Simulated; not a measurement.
# KHoS2, PBE: a self-consistent calculation at fixed positions

Program: an electronic-structure code (development build), plane waves with its own PAW datasets. The cell matches entry 2020013 of the Crystallography Open Database, at 1.032 times its volume per atom.

## Input

Lengths are in Å, energies in eV and positions fractional. Keys for the starting density, mixing and convergence are left out.

```yaml
crystal:
  lattice:
    - [4.052052, 0.0, 0.0]
    - [-2.026026, 3.509181, 0.0]
    - [-2.026026, 1.169727, 7.369513]
  atoms:
    - { symbol: K, position: [0.0, 0.0, 0.0] }
    - { symbol: Ho, position: [0.5, 0.5, 0.5] }
    - { symbol: S, position: [0.2343, 0.7657, 0.7029] }
    - { symbol: S, position: [0.7657, 0.2343, 0.2971] }
kpoints:
  mp_grid: { grid: [5, 5, 3], shift: [0.0, 0.0, 0.5] }
magnetization:
  spin_polarized: false
scf:
  occupations: { method: fermi_dirac }
  lower_state_search: "off"
hamiltonian:
  pseudopotentials: { kind: paw }
  xc: pbe
basis:
  ecutwfc: 420
```

## Result

- Free energy: -14665.7289 eV per cell, -3666.4322 eV per atom (its zero depends on the PAW datasets)
- Energy extrapolated to zero smearing: -14665.3860 eV per cell
- Valence electrons: 42
- k-points at the start of the run: 24
- Spin: not polarised

Electrons near each atom are the smooth valence density's integral over a sphere (radii in Å: K 1.40, Ho 1.40, S 1.32). The spheres may overlap, only waves up to 11 Å⁻¹ are summed, and the values aren't ionic charges.

| Atom | Electrons |
|---|---|
| K 1 | 7.86 |
| Ho 2 | 18.87 |
| S 3 | 5.34 |
| S 4 | 5.34 |

Long-wave Fourier components of the smooth valence density, as its integral over the cell times exp(-iG·r), in electrons:

| h k l | d, Å | Re | Im |
|---|---|---|---|
| 0 0 1 | 7.370 | -14.3 | 0.00 |
| 0 0 2 | 3.685 | 15.2 | 0.00 |
| 0 1 0 | 3.466 | -8.39 | 0.00 |
| 1 0 0 | 3.466 | -8.39 | 0.00 |
| 1 -1 -1 | 3.466 | -8.39 | 0.00 |
| 0 1 1 | 3.345 | 13.8 | 0.00 |
| 1 0 -1 | 3.345 | 13.8 | 0.00 |
| 1 -1 0 | 3.345 | 13.8 | 0.00 |
| 0 1 -1 | 2.962 | 23.3 | 0.00 |
| 1 0 1 | 2.962 | 23.3 | 0.00 |
| 1 -1 -2 | 2.962 | 23.3 | 0.00 |
| 0 1 2 | 2.749 | -5.94 | 0.00 |
| 1 0 -2 | 2.749 | -5.94 | 0.00 |
| 1 -1 1 | 2.749 | -5.94 | 0.00 |

This state isn't known to be the ground state.
